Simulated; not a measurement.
# Bi4O4Cl4, r2SCAN: a self-consistent calculation at fixed positions

Program: an electronic-structure code (development build), plane waves with its own PAW datasets. The cell is a slab in vacuum. It was generated, and needn't be a real material.

## Input

Lengths are in Å, energies in eV and positions fractional. Keys for the starting density, mixing and convergence are left out.

```yaml
crystal:
  lattice:
    - [3.925888, 0.0, 0.0]
    - [-0.170499, 8.004526, 0.0]
    - [0.0, 0.0, 21.55375988]
  atoms:
    - { symbol: Bi, position: [0.50531, 0.179457, 0.36076848] }
    - { symbol: Bi, position: [0.473938, 0.174991, 0.54035453] }
    - { symbol: Bi, position: [0.959544, 0.848694, 0.46302473] }
    - { symbol: Bi, position: [0.020065, 0.833444, 0.63923152] }
    - { symbol: O, position: [0.967648, 0.993118, 0.37150751] }
    - { symbol: O, position: [0.92876, 0.014426, 0.54910186] }
    - { symbol: O, position: [0.500039, 0.995203, 0.46887093] }
    - { symbol: O, position: [0.422458, 0.010206, 0.62998158] }
    - { symbol: Cl, position: [0.469004, 0.654601, 0.36962527] }
    - { symbol: Cl, position: [0.528106, 0.667257, 0.55012147] }
    - { symbol: Cl, position: [0.015865, 0.365395, 0.47007919] }
    - { symbol: Cl, position: [0.9731, 0.356238, 0.63583282] }
kpoints:
  mp_grid: { grid: [5, 3, 1], shift: [0.5, 0.0, 0.0] }
magnetization:
  spin_polarized: false
scf:
  occupations: { method: fermi_dirac }
hamiltonian:
  pseudopotentials: { kind: paw }
  xc: r2scan
basis:
  ecutwfc: 500
```

## Result

- Free energy: -56252.1376 eV per cell, -4687.6781 eV per atom (its zero depends on the PAW datasets)
- Energy extrapolated to zero smearing: -56252.0963 eV per cell
- Valence electrons: 112
- k-points at the start of the run: 8
- Spin: not polarised

Electrons near each atom are the smooth valence density's integral over a sphere (radii in Å: Bi 1.40, O 0.95, Cl 1.28). The spheres may overlap, only waves up to 11 Å⁻¹ are summed, and the values aren't ionic charges.

| Atom | Electrons |
|---|---|
| Bi 1 | 12.38 |
| Bi 2 | 12.66 |
| Bi 3 | 12.61 |
| Bi 4 | 12.52 |
| O 5 | 5.49 |
| O 6 | 5.66 |
| O 7 | 5.71 |
| O 8 | 5.58 |
| Cl 9 | 6.13 |
| Cl 10 | 6.18 |
| Cl 11 | 6.15 |
| Cl 12 | 6.13 |

Long-wave Fourier components of the smooth valence density, as the integral over the cell of the density times exp(-iG·r), in electrons:

| h k l | d, Å | Re | Im |
|---|---|---|---|
| 0 0 1 | 21.554 | -90.0 | 2.05 |
| 0 0 2 | 10.777 | 39.7 | -3.17 |
| 0 1 0 | 8.005 | 34.1 | -0.94 |
| 0 1 1 | 7.504 | -33.9 | 1.36 |
| 0 1 -1 | 7.504 | -21.7 | 0.17 |
| 0 0 3 | 7.185 | 5.04 | 3.13 |
| 0 1 2 | 6.426 | 18.7 | -1.41 |
| 0 1 -2 | 6.426 | 7.96 | 0.43 |
| 0 0 4 | 5.388 | -19.6 | -2.42 |
| 0 1 3 | 5.347 | 3.10 | 1.43 |
| 0 1 -3 | 5.347 | -2.81 | -0.22 |
| 0 1 4 | 4.470 | -18.5 | -1.56 |
| 0 1 -4 | 4.470 | 7.92 | -0.85 |
| 0 0 5 | 4.311 | 5.22 | 1.62 |

This state isn't known to be the ground state.
